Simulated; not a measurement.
# Sn4Nd2, r2SCAN: a self-consistent calculation at fixed positions

Program: an electronic-structure code (development build), plane waves with its own PAW datasets. The cell is a known structure type with other elements put in, at an estimated volume. It was generated, and needn't be a real material.

## Input

Lengths are in Å, energies in eV and positions fractional. Keys for the starting density, mixing and convergence are left out.

```yaml
crystal:
  lattice:
    - [-3.413677, 3.413677, 3.041801]
    - [3.413677, -3.413677, 3.041801]
    - [3.413677, 3.413677, -3.041801]
  atoms:
    - { symbol: Sn, position: [0.665, 0.165, 0.83] }
    - { symbol: Sn, position: [0.165, 0.335, 0.5] }
    - { symbol: Sn, position: [0.335, 0.835, 0.17] }
    - { symbol: Sn, position: [0.835, 0.665, 0.5] }
    - { symbol: Nd, position: [0.25, 0.25, 0.0] }
    - { symbol: Nd, position: [0.75, 0.75, 0.0] }
kpoints:
  mp_grid: { grid: [4, 4, 4], shift: [0.5, 0.5, 0.5] }
magnetization:
  spin_polarized: false
scf:
  occupations: { method: gaussian, width: 0.0956 }
  lower_state_search: "off"
hamiltonian:
  pseudopotentials: { kind: paw }
  xc: r2scan
basis:
  ecutwfc: 500
```

## Result

- Free energy: -38838.6476 eV per cell, -6473.1079 eV per atom (its zero depends on the PAW datasets)
- Energy extrapolated to zero smearing: -38838.6056 eV per cell
- Valence electrons: 84
- k-points at the start of the run: 11
- Spin: not polarised

Electrons near each atom are the smooth valence density's integral over a sphere (radii in Å: Sn 1.40, Nd 1.40). The spheres may overlap, only waves up to 11 Å⁻¹ are summed, and the values aren't ionic charges.

| Atom | Electrons |
|---|---|
| Sn 1 | 12.38 |
| Sn 2 | 12.38 |
| Sn 3 | 12.38 |
| Sn 4 | 12.38 |
| Nd 5 | 11.93 |
| Nd 6 | 11.93 |

Long-wave Fourier components of the smooth valence density, as the integral over the cell of the density times exp(-iG·r), in electrons:

| h k l | d, Å | Re | Im |
|---|---|---|---|
| 0 0 1 | 4.828 | 8.87 | 0.00 |
| 1 -1 0 | 4.828 | 8.87 | 0.00 |
| 1 -1 1 | 3.414 | -2.28 | 0.00 |
| 1 -1 -1 | 3.414 | -2.28 | 0.00 |
| 1 1 -1 | 3.042 | 19.9 | 0.00 |
| 0 1 1 | 2.729 | 22.5 | 0.00 |
| 0 1 -2 | 2.729 | -22.5 | 0.00 |
| 1 0 1 | 2.729 | -22.5 | 0.00 |
| 1 0 -2 | 2.729 | 22.5 | 0.00 |
| 1 -2 0 | 2.729 | -22.5 | 0.00 |
| 1 -2 1 | 2.729 | 22.5 | 0.00 |
| 2 -1 0 | 2.729 | 22.5 | 0.00 |
| 2 -1 -1 | 2.729 | -22.5 | 0.00 |
| 0 2 -1 | 2.574 | -17.5 | 0.00 |

A later search on this cell and these settings reached a state 11 meV per atom lower, so the state above isn't the ground state. Spin polarisation was switched off, and a magnetic state may lie much lower.
